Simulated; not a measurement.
# Rb2Sc2S4, PBE: a self-consistent calculation at fixed positions

Program: an electronic-structure code (development build), plane waves with its own PAW datasets. The cell is a slab in vacuum. It was generated, and needn't be a real material.

## Input

Lengths are in Å, energies in eV and positions fractional. Keys for the starting density, mixing and convergence are left out.

```yaml
crystal:
  lattice:
    - [7.957402, 0.0, 0.0]
    - [-1.801988, 6.308299, 0.0]
    - [0.0, 0.0, 19.71553915]
  atoms:
    - { symbol: Rb, position: [0.99176, 0.245442, 0.45419313] }
    - { symbol: Rb, position: [0.98609, 0.73648, 0.55167346] }
    - { symbol: Sc, position: [0.49522, 0.742028, 0.44668896] }
    - { symbol: Sc, position: [0.49907, 0.24632, 0.54616914] }
    - { symbol: S, position: [0.69256, 0.469048, 0.44635131] }
    - { symbol: S, position: [0.670264, 0.9956, 0.54839971] }
    - { symbol: S, position: [0.314153, 0.051594, 0.45220172] }
    - { symbol: S, position: [0.304557, 0.509596, 0.55364869] }
kpoints:
  mp_grid: { grid: [3, 3, 1], shift: [0.0, 0.0, 0.0] }
magnetization:
  spin_polarized: false
scf:
  occupations: { method: fermi_dirac }
hamiltonian:
  pseudopotentials: { kind: paw }
  xc: pbe
basis:
  ecutwfc: 420
efield:
  axis: 3
  dipole_correction: true
```

## Result

- Free energy: -14423.4149 eV per cell, -1802.9269 eV per atom (its zero depends on the PAW datasets)
- Energy extrapolated to zero smearing: -14423.4144 eV per cell
- Valence electrons: 64
- k-points at the start of the run: 5
- Spin: not polarised

Electrons near each atom are the smooth valence density's integral over a sphere (radii in Å: Rb 1.40, Sc 1.40, S 1.32). The spheres may overlap, only waves up to 11 Å⁻¹ are summed, and the values aren't ionic charges.

| Atom | Electrons |
|---|---|
| Rb 1 | 7.48 |
| Rb 2 | 7.46 |
| Sc 3 | 9.23 |
| Sc 4 | 9.52 |
| S 5 | 5.24 |
| S 6 | 5.30 |
| S 7 | 5.26 |
| S 8 | 5.23 |

Long-wave Fourier components of the smooth valence density, as its integral over the cell times exp(-iG·r), in electrons:

| h k l | d, Å | Re | Im |
|---|---|---|---|
| 0 0 1 | 19.715 | -59.8 | -0.12 |
| 0 0 2 | 9.858 | 48.3 | 0.19 |
| 1 0 0 | 7.651 | -12.7 | 0.42 |
| 1 0 1 | 7.133 | 12.2 | 0.10 |
| 1 0 -1 | 7.133 | 11.5 | -0.88 |
| 0 0 3 | 6.572 | -32.4 | -0.20 |
| 0 1 0 | 6.308 | -0.83 | -2.32 |
| 1 0 2 | 6.044 | -10.2 | -0.49 |
| 1 0 -2 | 6.044 | -9.14 | 1.09 |
| 0 1 1 | 6.008 | 0.83 | 2.38 |
| 0 1 -1 | 6.008 | 0.48 | 2.33 |
| 1 -1 0 | 5.695 | -0.55 | -0.75 |
| 1 -1 1 | 5.472 | 3.57 | 0.30 |
| 1 -1 -1 | 5.472 | -2.47 | 1.19 |

This state isn't known to be the ground state.
